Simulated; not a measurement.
# Na6S8Sb2, PBE: a self-consistent calculation at fixed positions

Program: an electronic-structure code (development build), plane waves with its own PAW datasets. The cell is disordered. It was generated, and needn't be a real material.

## Input

Lengths are in Å, energies in eV and positions fractional. Keys for the starting density, mixing and convergence are left out.

```yaml
crystal:
  lattice:
    - [5.950198, 0.524459, 0.471893]
    - [0.754485, 9.345557, 1.530747]
    - [-0.574666, -0.693655, 6.805473]
  atoms:
    - { symbol: Na, position: [0.004746, 0.373484, 0.019265] }
    - { symbol: Na, position: [0.318996, 0.111788, 0.262576] }
    - { symbol: Na, position: [0.708101, 0.290796, 0.39706] }
    - { symbol: Na, position: [0.319812, 0.10717, 0.781747] }
    - { symbol: Na, position: [0.144461, 0.848346, 0.486524] }
    - { symbol: Na, position: [0.524463, 0.590967, 0.101253] }
    - { symbol: S, position: [0.977476, 0.515339, 0.384545] }
    - { symbol: S, position: [0.04517, 0.70633, 0.142661] }
    - { symbol: S, position: [0.638208, 0.864121, 0.959757] }
    - { symbol: S, position: [0.615117, 0.31831, 0.808173] }
    - { symbol: S, position: [0.6744, 0.97421, 0.53321] }
    - { symbol: S, position: [0.799107, 0.023737, 0.190309] }
    - { symbol: S, position: [0.866753, 0.044883, 0.830284] }
    - { symbol: S, position: [0.232244, 0.40964, 0.659349] }
    - { symbol: Sb, position: [0.529497, 0.588016, 0.586356] }
    - { symbol: Sb, position: [0.928544, 0.660131, 0.77485] }
kpoints:
  mp_grid: { grid: [3, 2, 3], shift: [0.5, 0.5, 0.0] }
magnetization:
  spin_polarized: false
scf:
  occupations: { method: fermi_dirac }
  lower_state_search: "off"
hamiltonian:
  pseudopotentials: { kind: paw }
  xc: pbe
basis:
  ecutwfc: 420
```

## Result

- Free energy: -29105.1185 eV per cell, -1819.0699 eV per atom (its zero depends on the PAW datasets)
- Energy extrapolated to zero smearing: -29104.9751 eV per cell
- Valence electrons: 132
- k-points at the start of the run: 9
- Spin: not polarised

Electrons near each atom are the smooth valence density's integral over a sphere (radii in Å: Na 1.40, S 1.32, Sb 1.40). The spheres may overlap, only waves up to 11 Å⁻¹ are summed, and the values aren't ionic charges.

| Atom | Electrons |
|---|---|
| Na 1 | 8.28 |
| Na 2 | 8.20 |
| Na 3 | 8.25 |
| Na 4 | 8.27 |
| Na 5 | 8.26 |
| Na 6 | 8.22 |
| S 7 | 5.15 |
| S 8 | 5.13 |
| S 9 | 5.16 |
| S 10 | 5.16 |
| S 11 | 5.15 |
| S 12 | 5.13 |
| S 13 | 5.12 |
| S 14 | 5.23 |
| Sb 15 | 12.97 |
| Sb 16 | 12.98 |

Long-wave Fourier components of the smooth valence density, as the integral over the cell of the density times exp(-iG·r), in electrons:

| h k l | d, Å | Re | Im |
|---|---|---|---|
| 0 1 0 | 9.334 | -10.6 | 6.21 |
| 0 0 1 | 6.853 | -5.53 | 12.2 |
| 1 0 0 | 5.895 | 0.80 | 9.97 |
| 0 1 1 | 5.681 | -5.11 | -9.16 |
| 1 1 0 | 5.442 | -4.12 | 1.69 |
| 0 1 -1 | 5.379 | 7.93 | 3.35 |
| 0 2 0 | 4.667 | 7.71 | -18.1 |
| 1 -1 0 | 4.625 | 2.06 | -13.0 |
| 1 0 -1 | 4.523 | 10.0 | 2.94 |
| 1 0 1 | 4.417 | 6.72 | 3.74 |
| 1 1 1 | 4.285 | -22.6 | -10.9 |
| 1 1 -1 | 4.239 | -11.5 | 7.08 |
| 1 2 0 | 4.026 | -12.6 | 14.3 |
| 0 2 1 | 3.964 | 3.43 | -2.80 |

This state isn't known to be the ground state.
